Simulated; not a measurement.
# Rh2O2F2, LDA: a self-consistent calculation at fixed positions

Program: an electronic-structure code (development build), plane waves with its own PAW datasets. The cell is a known structure type with other elements put in, at an estimated volume. It was generated, and needn't be a real material.

## Input

Lengths are in Å, energies in eV and positions fractional. Keys for the starting density, mixing and convergence are left out.

```yaml
crystal:
  lattice:
    - [3.50699832, 0.0, 0.0]
    - [0.0, 3.50699832, 0.0]
    - [0.0, 0.0, 5.01661101]
  atoms:
    - { symbol: Rh, position: [0.0, 0.5, 0.778] }
    - { symbol: Rh, position: [0.5, 0.0, 0.222] }
    - { symbol: O, position: [0.0, 0.0, 0.5] }
    - { symbol: O, position: [0.5, 0.5, 0.5] }
    - { symbol: F, position: [0.0, 0.0, 0.0] }
    - { symbol: F, position: [0.5, 0.5, 0.0] }
kpoints:
  mp_grid: { grid: [5, 5, 4], shift: [0.5, 0.5, 0.5] }
magnetization:
  spin_polarized: false
scf:
  occupations: { method: gaussian, width: 0.283 }
  lower_state_search: "off"
hamiltonian:
  pseudopotentials: { kind: paw }
  xc: lda
basis:
  ecutwfc: 420
```

## Result

- Free energy: -15246.9363 eV per cell, -2541.1560 eV per atom (its zero depends on the PAW datasets)
- Energy extrapolated to zero smearing: -15246.8702 eV per cell
- Valence electrons: 60
- k-points at the start of the run: 12
- Spin: not polarised

Electrons near each atom are the smooth valence density's integral over a sphere (radii in Å: Rh 1.40, O 0.95, F 0.96). The spheres may overlap, only waves up to 11 Å⁻¹ are summed, and the values aren't ionic charges.

| Atom | Electrons |
|---|---|
| Rh 1 | 16.28 |
| Rh 2 | 16.28 |
| O 3 | 5.43 |
| O 4 | 5.43 |
| F 5 | 6.78 |
| F 6 | 6.78 |

Long-wave Fourier components of the smooth valence density, as its integral over the cell times exp(-iG·r), in electrons:

| h k l | d, Å | Re | Im |
|---|---|---|---|
| 0 0 1 | 5.017 | 6.75 | 0.00 |
| 0 1 1 | 2.874 | 0.00 | -20.1 |
| 0 1 -1 | 2.874 | 0.00 | 20.1 |
| 1 0 1 | 2.874 | 0.00 | 20.1 |
| 1 0 -1 | 2.874 | 0.00 | -20.1 |
| 0 0 2 | 2.508 | 0.26 | 0.00 |
| 1 1 0 | 2.480 | -0.73 | 0.00 |
| 1 -1 0 | 2.480 | -0.73 | 0.00 |
| 1 1 1 | 2.223 | -0.66 | 0.00 |
| 1 1 -1 | 2.223 | -0.66 | 0.00 |
| 1 -1 1 | 2.223 | -0.66 | 0.00 |
| 1 -1 -1 | 2.223 | -0.66 | 0.00 |
| 0 1 2 | 2.040 | 0.00 | -4.78 |
| 0 1 -2 | 2.040 | 0.00 | 4.78 |

This state isn't known to be the ground state.
